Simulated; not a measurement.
# CrO2Au, PBE: a self-consistent calculation at fixed positions

Program: an electronic-structure code (development build), plane waves with its own PAW datasets. The cell is a known structure type with other elements put in, then strained and with its atoms displaced. It was generated, and needn't be a real material.

## Input

Lengths are in Å, energies in eV and positions fractional. Keys for the starting density, mixing and convergence are left out.

```yaml
crystal:
  lattice:
    - [2.96358, -0.021483, -0.01933]
    - [-1.500395, 2.537794, 0.009521]
    - [-0.027551, -1.685042, 5.890782]
  atoms:
    - { symbol: Cr, position: [0.424862, 0.968641, 0.505152] }
    - { symbol: O, position: [0.10795, 0.189055, 0.32319] }
    - { symbol: O, position: [0.878891, 0.724529, 0.635215] }
    - { symbol: Au, position: [0.022667, 0.012901, 0.993912] }
kpoints:
  mp_grid: { grid: [7, 7, 3], shift: [0.0, 0.5, 0.5] }
magnetization:
  spin_polarized: false
scf:
  occupations: { method: fermi_dirac }
  lower_state_search: "off"
hamiltonian:
  pseudopotentials: { kind: paw }
  xc: pbe
basis:
  ecutwfc: 420
```

## Result

- Free energy: -17659.8747 eV per cell, -4414.9687 eV per atom (its zero depends on the PAW datasets)
- Energy extrapolated to zero smearing: -17659.7918 eV per cell
- Valence electrons: 45
- k-points at the start of the run: 74
- Spin: not polarised

Electrons near each atom are the smooth valence density's integral over a sphere (radii in Å: Cr 1.40, O 0.95, Au 1.40). The spheres may overlap, only waves up to 11 Å⁻¹ are summed, and the values aren't ionic charges.

| Atom | Electrons |
|---|---|
| Cr 1 | 15.05 |
| O 2 | 5.79 |
| O 3 | 5.89 |
| Au 4 | 18.06 |

Long-wave Fourier components of the smooth valence density, as its integral over the cell times exp(-iG·r), in electrons:

| h k l | d, Å | Re | Im |
|---|---|---|---|
| 0 0 1 | 5.890 | -1.87 | 0.20 |
| 0 0 2 | 2.945 | 17.6 | -0.52 |
| 1 -1 0 | 2.550 | 7.46 | -4.23 |
| 1 0 0 | 2.510 | 8.07 | -4.89 |
| 0 1 -1 | 2.502 | 7.40 | -2.20 |
| 1 -1 1 | 2.462 | 18.4 | 1.63 |
| 1 0 -1 | 2.449 | 17.3 | 2.14 |
| 0 1 0 | 2.429 | 17.9 | 1.03 |
| 1 -1 -1 | 2.234 | 9.11 | 3.85 |
| 0 1 -2 | 2.194 | 8.61 | 0.56 |
| 1 0 1 | 2.191 | 8.24 | 1.18 |
| 1 0 -2 | 2.074 | -4.11 | -3.94 |
| 1 -1 2 | 2.069 | -4.94 | -1.50 |
| 0 1 1 | 2.055 | -4.40 | -3.60 |

This state isn't known to be the ground state.
